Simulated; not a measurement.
# Cs2PtCl6, r2SCAN: a self-consistent calculation at fixed positions

Program: an electronic-structure code (development build), plane waves with its own PAW datasets. The cell is a known structure type with other elements put in, at an estimated volume. It was generated, and needn't be a real material.

## Input

Lengths are in Å, energies in eV and positions fractional. Keys for the starting density, mixing and convergence are left out.

```yaml
crystal:
  lattice:
    - [0.0, 5.067219, 5.067219]
    - [5.067219, 0.0, 5.067219]
    - [5.067219, 5.067219, 0.0]
  atoms:
    - { symbol: Cs, position: [0.25, 0.25, 0.25] }
    - { symbol: Cs, position: [0.75, 0.75, 0.75] }
    - { symbol: Pt, position: [0.0, 0.0, 0.0] }
    - { symbol: Cl, position: [0.76, 0.24, 0.24] }
    - { symbol: Cl, position: [0.24, 0.76, 0.24] }
    - { symbol: Cl, position: [0.24, 0.76, 0.76] }
    - { symbol: Cl, position: [0.76, 0.24, 0.76] }
    - { symbol: Cl, position: [0.24, 0.24, 0.76] }
    - { symbol: Cl, position: [0.76, 0.76, 0.24] }
kpoints:
  mp_grid: { grid: [3, 3, 3], shift: [0.0, 0.0, 0.0] }
magnetization:
  spin_polarized: false
scf:
  occupations: { method: fermi_dirac, width: 0.0701 }
  lower_state_search: "off"
hamiltonian:
  pseudopotentials: { kind: paw }
  xc: r2scan
basis:
  ecutwfc: 500
```

## Result

- Free energy: -30423.0815 eV per cell, -3380.3424 eV per atom (its zero depends on the PAW datasets)
- Energy extrapolated to zero smearing: -30423.0815 eV per cell
- Valence electrons: 78
- k-points at the start of the run: 4
- Spin: not polarised

Electrons near each atom are the smooth valence density's integral over a sphere (radii in Å: Cs 1.40, Pt 1.40, Cl 1.28). The spheres may overlap, only waves up to 11 Å⁻¹ are summed, and the values aren't ionic charges.

| Atom | Electrons |
|---|---|
| Cs 1 | 6.69 |
| Cs 2 | 6.69 |
| Pt 3 | 16.79 |
| Cl 4 | 6.18 |
| Cl 5 | 6.18 |
| Cl 6 | 6.18 |
| Cl 7 | 6.18 |
| Cl 8 | 6.18 |
| Cl 9 | 6.18 |

Long-wave Fourier components of the smooth valence density, as its integral over the cell times exp(-iG·r), in electrons:

| h k l | d, Å | Re | Im |
|---|---|---|---|
| 0 0 1 | 5.851 | 17.6 | 0.00 |
| 0 1 0 | 5.851 | 17.6 | 0.00 |
| 1 0 0 | 5.851 | 17.6 | 0.00 |
| 1 1 1 | 5.851 | 17.6 | 0.00 |
| 0 1 1 | 5.067 | 13.9 | 0.00 |
| 1 0 1 | 5.067 | 13.9 | 0.00 |
| 1 1 0 | 5.067 | 13.9 | 0.00 |
| 0 1 -1 | 3.583 | 11.7 | 0.00 |
| 1 0 -1 | 3.583 | 11.7 | 0.00 |
| 1 1 2 | 3.583 | 11.7 | 0.00 |
| 1 2 1 | 3.583 | 11.7 | 0.00 |
| 1 -1 0 | 3.583 | 11.7 | 0.00 |
| 2 1 1 | 3.583 | 11.7 | 0.00 |
| 0 1 2 | 3.056 | 10.4 | 0.00 |

This state isn't known to be the ground state.
